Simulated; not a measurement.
# Te4Al4, a composed functional: a self-consistent calculation at fixed positions

Program: an electronic-structure code (development build), plane waves with its own PAW datasets. The cell is a known structure type with other elements put in, at an estimated volume. It was generated, and needn't be a real material.

## Input

Lengths are in Å, energies in eV and positions fractional. Keys for the starting density, mixing and convergence are left out.

```yaml
crystal:
  lattice:
    - [11.180479, 0.0, 0.0]
    - [0.0, 4.048938, 0.0]
    - [0.0, 0.0, 4.309848]
  atoms:
    - { symbol: Te, position: [0.118, 0.25, 0.103] }
    - { symbol: Te, position: [0.382, 0.75, 0.603] }
    - { symbol: Te, position: [0.618, 0.25, 0.397] }
    - { symbol: Te, position: [0.882, 0.75, 0.897] }
    - { symbol: Al, position: [0.855, 0.25, 0.479] }
    - { symbol: Al, position: [0.645, 0.75, 0.979] }
    - { symbol: Al, position: [0.355, 0.25, 0.021] }
    - { symbol: Al, position: [0.145, 0.75, 0.521] }
kpoints:
  mp_grid: { grid: [2, 5, 4], shift: [0.0, 0.5, 0.5] }
magnetization:
  spin_polarized: false
scf:
  occupations: { method: fermi_dirac, width: 0.0296 }
  lower_state_search: "off"
hamiltonian:
  pseudopotentials: { kind: paw }
  xc: { exchange: r2scan, correlation: pbesol }
basis:
  ecutwfc: 500
```

## Result

- Free energy: -30186.8387 eV per cell, -3773.3548 eV per atom (its zero depends on the PAW datasets)
- Energy extrapolated to zero smearing: -30186.8276 eV per cell
- Valence electrons: 76
- k-points at the start of the run: 12
- Spin: not polarised

Electrons near each atom are the smooth valence density's integral over a sphere (radii in Å: Te 1.40, Al 1.40). The spheres may overlap, only waves up to 11 Å⁻¹ are summed, and the values aren't ionic charges.

| Atom | Electrons |
|---|---|
| Te 1 | 14.24 |
| Te 2 | 14.24 |
| Te 3 | 14.24 |
| Te 4 | 14.24 |
| Al 5 | 1.92 |
| Al 6 | 1.92 |
| Al 7 | 1.92 |
| Al 8 | 1.92 |

Long-wave Fourier components of the smooth valence density, as its integral over the cell times exp(-iG·r), in electrons:

| h k l | d, Å | Re | Im |
|---|---|---|---|
| 2 0 0 | 5.590 | 2.90 | 0.00 |
| 1 0 1 | 4.021 | 24.6 | 0.00 |
| 1 0 -1 | 4.021 | 24.6 | 0.00 |
| 2 0 1 | 3.413 | -24.8 | 0.00 |
| 2 0 -1 | 3.413 | 24.8 | 0.00 |
| 2 1 0 | 3.279 | -37.9 | 0.00 |
| 2 -1 0 | 3.279 | 37.9 | 0.00 |
| 0 1 1 | 2.951 | -22.7 | 0.00 |
| 0 1 -1 | 2.951 | 22.7 | 0.00 |
| 1 1 1 | 2.853 | -20.5 | 0.00 |
| 1 1 -1 | 2.853 | -20.5 | 0.00 |
| 1 -1 1 | 2.853 | 20.5 | 0.00 |
| 1 -1 -1 | 2.853 | 20.5 | 0.00 |
| 3 0 1 | 2.819 | -16.0 | 0.00 |

This state isn't known to be the ground state.
